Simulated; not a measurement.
# ErMo6S8, r2SCAN: a self-consistent calculation at fixed positions

Program: an electronic-structure code (development build), plane waves with its own PAW datasets. The cell is a known structure type with other elements put in, then strained and with its atoms displaced. It was generated, and needn't be a real material.

## Input

Lengths are in Å, energies in eV and positions fractional. Keys for the starting density, mixing and convergence are left out.

```yaml
crystal:
  lattice:
    - [4.62621, 2.701462, 3.804361]
    - [-4.554179, 2.660442, 3.746133]
    - [0.000491, -5.347109, 3.764952]
  atoms:
    - { symbol: Er, position: [0.008469, 0.003014, 0.005354] }
    - { symbol: Mo, position: [0.420637, 0.223867, 0.553529] }
    - { symbol: Mo, position: [0.558318, 0.423947, 0.218528] }
    - { symbol: Mo, position: [0.224565, 0.557647, 0.417568] }
    - { symbol: Mo, position: [0.581717, 0.779544, 0.443575] }
    - { symbol: Mo, position: [0.4466, 0.578144, 0.772114] }
    - { symbol: Mo, position: [0.774797, 0.443967, 0.586722] }
    - { symbol: S, position: [0.126659, 0.37544, 0.751757] }
    - { symbol: S, position: [0.755452, 0.128181, 0.370774] }
    - { symbol: S, position: [0.370414, 0.746739, 0.128128] }
    - { symbol: S, position: [0.871453, 0.624013, 0.243239] }
    - { symbol: S, position: [0.249908, 0.872852, 0.631507] }
    - { symbol: S, position: [0.634288, 0.253152, 0.867162] }
    - { symbol: S, position: [0.238701, 0.244246, 0.242391] }
    - { symbol: S, position: [0.765378, 0.76451, 0.765696] }
kpoints:
  mp_grid: { grid: [3, 3, 3], shift: [0.5, 0.5, 0.5] }
magnetization:
  spin_polarized: false
scf:
  occupations: { method: fermi_dirac }
  lower_state_search: standard
hamiltonian:
  pseudopotentials: { kind: paw }
  xc: r2scan
basis:
  ecutwfc: 500
```

## Result

- Free energy: -49164.4604 eV per cell, -3277.6307 eV per atom (its zero depends on the PAW datasets)
- Energy extrapolated to zero smearing: -49164.1772 eV per cell
- Valence electrons: 154
- k-points at the start of the run: 14
- Spin: not polarised

Electrons near each atom are the smooth valence density's integral over a sphere (radii in Å: Er 1.40, Mo 1.40, S 1.32). The spheres may overlap, only waves up to 11 Å⁻¹ are summed, and the values aren't ionic charges.

| Atom | Electrons |
|---|---|
| Er 1 | 19.86 |
| Mo 2 | 12.91 |
| Mo 3 | 12.89 |
| Mo 4 | 12.94 |
| Mo 5 | 12.86 |
| Mo 6 | 12.93 |
| Mo 7 | 12.93 |
| S 8 | 5.49 |
| S 9 | 5.49 |
| S 10 | 5.53 |
| S 11 | 5.48 |
| S 12 | 5.51 |
| S 13 | 5.55 |
| S 14 | 5.69 |
| S 15 | 5.60 |

Long-wave Fourier components of the smooth valence density, as its integral over the cell times exp(-iG·r), in electrons:

| h k l | d, Å | Re | Im |
|---|---|---|---|
| 1 0 0 | 6.570 | -19.5 | -0.40 |
| 0 0 1 | 6.540 | -19.2 | -0.32 |
| 0 1 0 | 6.469 | -20.1 | -0.21 |
| 1 0 -1 | 4.641 | 26.3 | 0.23 |
| 1 1 0 | 4.630 | 25.5 | -1.46 |
| 1 0 1 | 4.629 | 24.6 | -0.99 |
| 0 1 -1 | 4.606 | 24.0 | 0.51 |
| 0 1 1 | 4.592 | 24.5 | -0.90 |
| 1 -1 0 | 4.590 | 25.2 | -0.49 |
| 1 1 -1 | 3.786 | 20.7 | -1.37 |
| 1 1 1 | 3.772 | 32.0 | -1.74 |
| 1 -1 1 | 3.757 | 21.6 | -1.75 |
| 1 -1 -1 | 3.757 | 19.9 | -0.41 |
| 2 0 0 | 3.285 | 8.31 | -1.86 |

This state isn't known to be the ground state.
